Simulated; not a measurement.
# Tm3Pd6Si6, PBE: a self-consistent calculation at fixed positions

Program: an electronic-structure code (development build), plane waves with its own PAW datasets. The cell is a slab in vacuum. It was generated, and needn't be a real material.

## Input

Lengths are in Å, energies in eV and positions fractional. Keys for the starting density, mixing and convergence are left out.

```yaml
crystal:
  lattice:
    - [5.557592, 0.0, 0.0]
    - [1.520453, -3.796477, 0.0]
    - [0.0, 0.0, 23.680038]
  atoms:
    - { symbol: Tm, position: [0.147827, 0.915773, 0.081228] }
    - { symbol: Tm, position: [0.407148, 0.784242, 0.233137] }
    - { symbol: Tm, position: [0.719211, 0.625815, 0.391089] }
    - { symbol: Pd, position: [0.557034, 0.25509, 0.035385] }
    - { symbol: Pd, position: [0.859417, 0.059099, 0.193702] }
    - { symbol: Pd, position: [0.143801, 0.930747, 0.355025] }
    - { symbol: Pd, position: [0.725614, 0.643567, 0.117392] }
    - { symbol: Pd, position: [0.02303, 0.480931, 0.27603] }
    - { symbol: Pd, position: [0.302576, 0.333689, 0.431729] }
    - { symbol: Si, position: [0.508568, 0.249236, 0.133671] }
    - { symbol: Si, position: [0.782654, 0.097521, 0.288209] }
    - { symbol: Si, position: [0.084643, 0.962092, 0.449114] }
    - { symbol: Si, position: [0.771777, 0.612838, 0.017363] }
    - { symbol: Si, position: [0.067453, 0.485387, 0.179288] }
    - { symbol: Si, position: [0.37667, 0.318119, 0.325866] }
kpoints:
  mp_grid: { grid: [4, 5, 1], shift: [0.5, 0.5, 0.0] }
magnetization:
  spin_polarized: false
scf:
  occupations: { method: fermi_dirac }
  lower_state_search: "off"
hamiltonian:
  pseudopotentials: { kind: paw }
  xc: pbe
basis:
  ecutwfc: 420
```

## Result

- Free energy: -84392.9685 eV per cell, -5626.1979 eV per atom (its zero depends on the PAW datasets)
- Energy extrapolated to zero smearing: -84392.3285 eV per cell
- Valence electrons: 201
- k-points at the start of the run: 10
- Spin: not polarised

Electrons near each atom are the smooth valence density's integral over a sphere (radii in Å: Tm 1.40, Pd 1.40, Si 1.40). The spheres may overlap, only waves up to 11 Å⁻¹ are summed, and the values aren't ionic charges.

| Atom | Electrons |
|---|---|
| Tm 1 | 20.87 |
| Tm 2 | 20.95 |
| Tm 3 | 20.84 |
| Pd 4 | 17.52 |
| Pd 5 | 17.93 |
| Pd 6 | 17.73 |
| Pd 7 | 17.83 |
| Pd 8 | 17.90 |
| Pd 9 | 17.46 |
| Si 10 | 3.99 |
| Si 11 | 4.00 |
| Si 12 | 3.55 |
| Si 13 | 3.44 |
| Si 14 | 4.14 |
| Si 15 | 4.04 |

Long-wave Fourier components of the smooth valence density, as its integral over the cell times exp(-iG·r), in electrons:

| h k l | d, Å | Re | Im |
|---|---|---|---|
| 0 0 1 | 23.680 | 13.1 | -135 |
| 0 0 2 | 11.840 | -12.6 | -2.78 |
| 0 0 3 | 7.893 | 11.9 | -45.5 |
| 0 0 4 | 5.920 | -15.5 | -3.16 |
| 1 0 0 | 5.159 | 5.27 | -2.70 |
| 1 0 1 | 5.041 | -8.08 | 3.70 |
| 1 0 -1 | 5.041 | -4.69 | 26.7 |
| 0 0 5 | 4.736 | 19.1 | -31.7 |
| 1 0 2 | 4.730 | -2.83 | 2.81 |
| 1 0 -2 | 4.730 | -31.3 | -2.75 |
| 1 0 3 | 4.319 | 3.41 | -1.81 |
| 1 0 -3 | 4.319 | -2.74 | -12.7 |
| 0 0 6 | 3.947 | -41.4 | -26.1 |
| 1 0 4 | 3.889 | -23.8 | -25.6 |

This state isn't known to be the ground state.
